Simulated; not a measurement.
# Mg2Ge2Cs, a composed functional: a self-consistent calculation at fixed positions

Program: an electronic-structure code (development build), plane waves with its own PAW datasets. The cell is a known structure type with other elements put in, at an estimated volume. It was generated, and needn't be a real material.

## Input

Lengths are in Å, energies in eV and positions fractional. Keys for the starting density, mixing and convergence are left out.

```yaml
crystal:
  lattice:
    - [0.0, 4.721617, 0.0]
    - [4.721617, 0.0, 0.0]
    - [2.360808, 2.360808, -5.727614]
  atoms:
    - { symbol: Mg, position: [0.75, 0.25, 0.5] }
    - { symbol: Mg, position: [0.25, 0.75, 0.5] }
    - { symbol: Ge, position: [0.386, 0.386, 0.228] }
    - { symbol: Ge, position: [0.614, 0.614, 0.772] }
    - { symbol: Cs, position: [0.0, 0.0, 0.0] }
kpoints:
  mp_grid: { grid: [3, 3, 2], shift: [0, 0, 0] }
magnetization:
  spin_polarized: false
scf:
  occupations: { method: fermi_dirac }
hamiltonian:
  pseudopotentials: { kind: paw }
  xc: { preset: r2scan0, exx: 0.194 }
basis:
  ecutwfc: 500
```

## Result

The hybrid ran on the mesh above. Its free energy and density were then corrected to a 4×4×3 mesh, by adding the change that an r2SCAN run showed between the two meshes.

- Free energy: -18143.4364 eV per cell, -3628.6873 eV per atom (its zero depends on the PAW datasets)
- Valence electrons: 57
- k-points at the start of the run: 8
- Spin: not polarised

Electrons near each atom are the smooth valence density's integral over a sphere (radii in Å: Mg 1.40, Ge 1.40, Cs 1.40). The spheres may overlap, only waves up to 11 Å⁻¹ are summed, and the values aren't ionic charges.

| Atom | Electrons |
|---|---|
| Mg 1 | 8.89 |
| Mg 2 | 8.89 |
| Ge 3 | 12.91 |
| Ge 4 | 12.91 |
| Cs 5 | 6.75 |

Long-wave Fourier components of the smooth valence density, as its integral over the cell times exp(-iG·r), in electrons:

| h k l | d, Å | Re | Im |
|---|---|---|---|
| 0 0 1 | 5.728 | -7.71 | 0.00 |
| 0 1 1 | 4.365 | -12.3 | 0.00 |
| 1 0 1 | 4.365 | -12.3 | 0.00 |
| 0 1 0 | 4.365 | -12.3 | 0.00 |
| 1 0 0 | 4.365 | -12.3 | 0.00 |
| 1 -1 0 | 3.339 | 9.31 | 0.00 |
| 1 1 1 | 3.339 | 9.32 | 0.00 |
| 0 1 2 | 2.969 | 13.6 | 0.00 |
| 1 0 2 | 2.969 | 13.6 | 0.00 |
| 0 1 -1 | 2.969 | 13.6 | 0.00 |
| 1 0 -1 | 2.969 | 13.6 | 0.00 |
| 1 1 2 | 2.884 | 19.2 | 0.00 |
| 1 -1 1 | 2.884 | 19.2 | 0.00 |
| 1 -1 -1 | 2.884 | 19.2 | 0.00 |

This state isn't known to be the ground state.
